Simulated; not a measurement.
# BaMg2Li2Si2, PBE: a self-consistent calculation at fixed positions

Program: an electronic-structure code (development build), plane waves with its own PAW datasets. The cell is disordered. It was generated, and needn't be a real material.

## Input

Lengths are in Å, energies in eV and positions fractional. Keys for the starting density, mixing and convergence are left out.

```yaml
crystal:
  lattice:
    - [5.884218, 0.293927, -0.03393]
    - [-0.739775, 5.231725, -0.804766]
    - [-0.874997, -0.394689, 5.592519]
  atoms:
    - { symbol: Ba, position: [0.194495, 0.244705, 0.849711] }
    - { symbol: Mg, position: [0.642589, 0.174125, 0.553601] }
    - { symbol: Mg, position: [0.480573, 0.822289, 0.091758] }
    - { symbol: Li, position: [0.843702, 0.683347, 0.861956] }
    - { symbol: Li, position: [0.093958, 0.88957, 0.306638] }
    - { symbol: Si, position: [0.749014, 0.607816, 0.39742] }
    - { symbol: Si, position: [0.728814, 0.247029, 0.046244] }
kpoints:
  mp_grid: { grid: [3, 4, 4], shift: [0.0, 0.0, 0.0] }
magnetization:
  spin_polarized: false
scf:
  occupations: { method: fermi_dirac }
  lower_state_search: "off"
hamiltonian:
  pseudopotentials: { kind: paw }
  xc: pbe
basis:
  ecutwfc: 420
```

## Result

- Free energy: -11477.1228 eV per cell, -1639.5890 eV per atom (its zero depends on the PAW datasets)
- Energy extrapolated to zero smearing: -11477.0536 eV per cell
- Valence electrons: 44
- k-points at the start of the run: 26
- Spin: not polarised

Electrons near each atom are the smooth valence density's integral over a sphere (radii in Å: Ba 1.40, Mg 1.40, Li 1.40, Si 1.40). The spheres may overlap, only waves up to 11 Å⁻¹ are summed, and the values aren't ionic charges.

| Atom | Electrons |
|---|---|
| Ba 1 | 7.44 |
| Mg 2 | 8.93 |
| Mg 3 | 9.02 |
| Li 4 | 2.69 |
| Li 5 | 2.60 |
| Si 6 | 3.16 |
| Si 7 | 3.24 |

Long-wave Fourier components of the smooth valence density, as its integral over the cell times exp(-iG·r), in electrons:

| h k l | d, Å | Re | Im |
|---|---|---|---|
| 1 0 0 | 5.768 | -8.83 | 5.61 |
| 0 0 1 | 5.470 | 4.38 | 0.77 |
| 0 1 0 | 5.201 | 6.76 | -3.76 |
| 1 0 -1 | 4.395 | -1.97 | -11.7 |
| 0 1 -1 | 4.249 | -10.9 | 9.09 |
| 1 -1 0 | 4.126 | -6.29 | 0.98 |
| 1 0 1 | 3.647 | -0.80 | -4.05 |
| 1 1 0 | 3.644 | -2.99 | -2.47 |
| 1 1 -1 | 3.491 | -1.41 | -8.00 |
| 0 1 1 | 3.422 | 8.95 | 5.84 |
| 1 -1 1 | 3.354 | 5.81 | 10.7 |
| 1 -1 -1 | 3.237 | 2.29 | 4.55 |
| 2 0 0 | 2.884 | 1.05 | -7.29 |
| 2 0 -1 | 2.771 | 3.08 | 14.3 |

This state isn't known to be the ground state.
